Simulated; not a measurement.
# W2Al2B2, PBE: a self-consistent calculation at fixed positions

Program: an electronic-structure code (development build), plane waves with its own PAW datasets. The cell is strained, with displaced atoms. It was generated, and needn't be a real material.

## Input

Lengths are in Å, energies in eV and positions fractional. Keys for the starting density, mixing and convergence are left out.

```yaml
crystal:
  lattice:
    - [3.144473, -0.000907, 0.002112]
    - [1.574205, -6.816537, 0.005947]
    - [-0.002047, 0.002182, -3.052484]
  atoms:
    - { symbol: W, position: [0.927899, 0.206643, 0.804211] }
    - { symbol: W, position: [0.101795, 0.793396, 0.289366] }
    - { symbol: Al, position: [0.258423, 0.416911, 0.305446] }
    - { symbol: Al, position: [0.719503, 0.631195, 0.806244] }
    - { symbol: B, position: [0.451104, 0.038509, 0.238356] }
    - { symbol: B, position: [0.573567, 0.947466, 0.831449] }
kpoints:
  mp_grid: { grid: [6, 3, 6], shift: [0.5, 0.5, 0.0] }
magnetization:
  spin_polarized: false
scf:
  occupations: { method: fermi_dirac }
  lower_state_search: "off"
hamiltonian:
  pseudopotentials: { kind: paw }
  xc: pbe
basis:
  ecutwfc: 420
```

## Result

- Free energy: -22154.6143 eV per cell, -3692.4357 eV per atom (its zero depends on the PAW datasets)
- Energy extrapolated to zero smearing: -22154.5906 eV per cell
- Valence electrons: 40
- k-points at the start of the run: 54
- Spin: not polarised

Electrons near each atom are the smooth valence density's integral over a sphere (radii in Å: W 1.40, Al 1.40, B 1.15). The spheres may overlap, only waves up to 11 Å⁻¹ are summed, and the values aren't ionic charges.

| Atom | Electrons |
|---|---|
| W 1 | 12.75 |
| W 2 | 13.11 |
| Al 3 | 2.89 |
| Al 4 | 3.27 |
| B 5 | 3.65 |
| B 6 | 3.71 |

Long-wave Fourier components of the smooth valence density, as its integral over the cell times exp(-iG·r), in electrons:

| h k l | d, Å | Re | Im |
|---|---|---|---|
| 0 1 0 | 6.816 | 7.99 | 0.76 |
| 0 2 0 | 3.408 | -11.2 | 0.12 |
| 1 1 0 | 3.064 | 7.39 | -0.86 |
| 1 0 0 | 3.064 | 10.1 | -1.04 |
| 0 0 1 | 3.053 | 1.58 | -0.45 |
| 0 1 -1 | 2.787 | -10.4 | -3.23 |
| 0 1 1 | 2.784 | 12.2 | -3.58 |
| 1 2 0 | 2.586 | -7.44 | 0.41 |
| 1 -1 0 | 2.585 | -4.72 | 0.57 |
| 0 2 -1 | 2.275 | -4.03 | -1.21 |
| 0 2 1 | 2.272 | 4.14 | -1.34 |
| 0 3 0 | 2.272 | -5.95 | 0.12 |
| 1 1 -1 | 2.164 | -6.06 | -1.17 |
| 1 0 -1 | 2.163 | 4.93 | 1.04 |

This state isn't known to be the ground state.
